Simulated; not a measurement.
# InKSb2F6, r2SCAN: a self-consistent calculation at fixed positions

Program: an electronic-structure code (development build), plane waves with its own PAW datasets. The cell is a slab in vacuum. It was generated, and needn't be a real material.

## Input

Lengths are in Å, energies in eV and positions fractional. Keys for the starting density, mixing and convergence are left out.

```yaml
crystal:
  lattice:
    - [6.223491, 0.0, 0.0]
    - [-0.062764, -6.116187, 0.0]
    - [0.0, 0.0, 14.48041]
  atoms:
    - { symbol: In, position: [0.351208, 0.361798, 0.233278] }
    - { symbol: K, position: [0.894655, 0.871438, 0.235361] }
    - { symbol: Sb, position: [0.879123, 0.36951, 0.083187] }
    - { symbol: Sb, position: [0.374903, 0.862111, 0.091649] }
    - { symbol: F, position: [0.644006, 0.57923, 0.216724] }
    - { symbol: F, position: [0.186202, 0.61392, 0.229044] }
    - { symbol: F, position: [0.127972, 0.197974, 0.239828] }
    - { symbol: F, position: [0.5707, 0.119789, 0.240199] }
    - { symbol: F, position: [0.379378, 0.409348, 0.113084] }
    - { symbol: F, position: [0.884193, 0.916394, 0.062055] }
kpoints:
  mp_grid: { grid: [3, 3, 1], shift: [0.0, 0.5, 0.0] }
magnetization:
  spin_polarized: false
scf:
  occupations: { method: fermi_dirac, width: 0.0464 }
  lower_state_search: "off"
hamiltonian:
  pseudopotentials: { kind: paw }
  xc: r2scan
basis:
  ecutwfc: 500
```

## Result

- Free energy: -25005.7280 eV per cell, -2500.5728 eV per atom (its zero depends on the PAW datasets)
- Energy extrapolated to zero smearing: -25005.6894 eV per cell
- Valence electrons: 94
- k-points at the start of the run: 5
- Spin: not polarised

Electrons near each atom are the smooth valence density's integral over a sphere (radii in Å: In 1.40, K 1.40, Sb 1.40, F 0.96). The spheres may overlap, only waves up to 11 Å⁻¹ are summed, and the values aren't ionic charges.

| Atom | Electrons |
|---|---|
| In 1 | 13.11 |
| K 2 | 7.94 |
| Sb 3 | 12.60 |
| Sb 4 | 12.60 |
| F 5 | 6.68 |
| F 6 | 6.81 |
| F 7 | 6.91 |
| F 8 | 6.72 |
| F 9 | 6.85 |
| F 10 | 6.60 |

Long-wave Fourier components of the smooth valence density, as its integral over the cell times exp(-iG·r), in electrons:

| h k l | d, Å | Re | Im |
|---|---|---|---|
| 0 0 1 | 14.480 | 41.9 | -71.1 |
| 0 0 2 | 7.240 | -27.3 | -45.2 |
| 1 0 0 | 6.223 | -3.07 | -7.22 |
| 0 1 0 | 6.116 | -5.92 | -5.96 |
| 1 0 1 | 5.718 | -7.96 | 5.25 |
| 1 0 -1 | 5.718 | 9.31 | -4.49 |
| 0 1 1 | 5.634 | -7.86 | 7.40 |
| 0 1 -1 | 5.634 | 5.41 | -5.98 |
| 0 0 3 | 4.827 | -16.3 | 5.73 |
| 1 0 2 | 4.719 | 3.96 | 12.4 |
| 1 0 -2 | 4.719 | 9.24 | 6.90 |
| 0 1 2 | 4.672 | 6.76 | 11.9 |
| 0 1 -2 | 4.672 | 7.04 | 2.67 |
| 1 -1 0 | 4.385 | 6.06 | 4.73 |

This state isn't known to be the ground state.
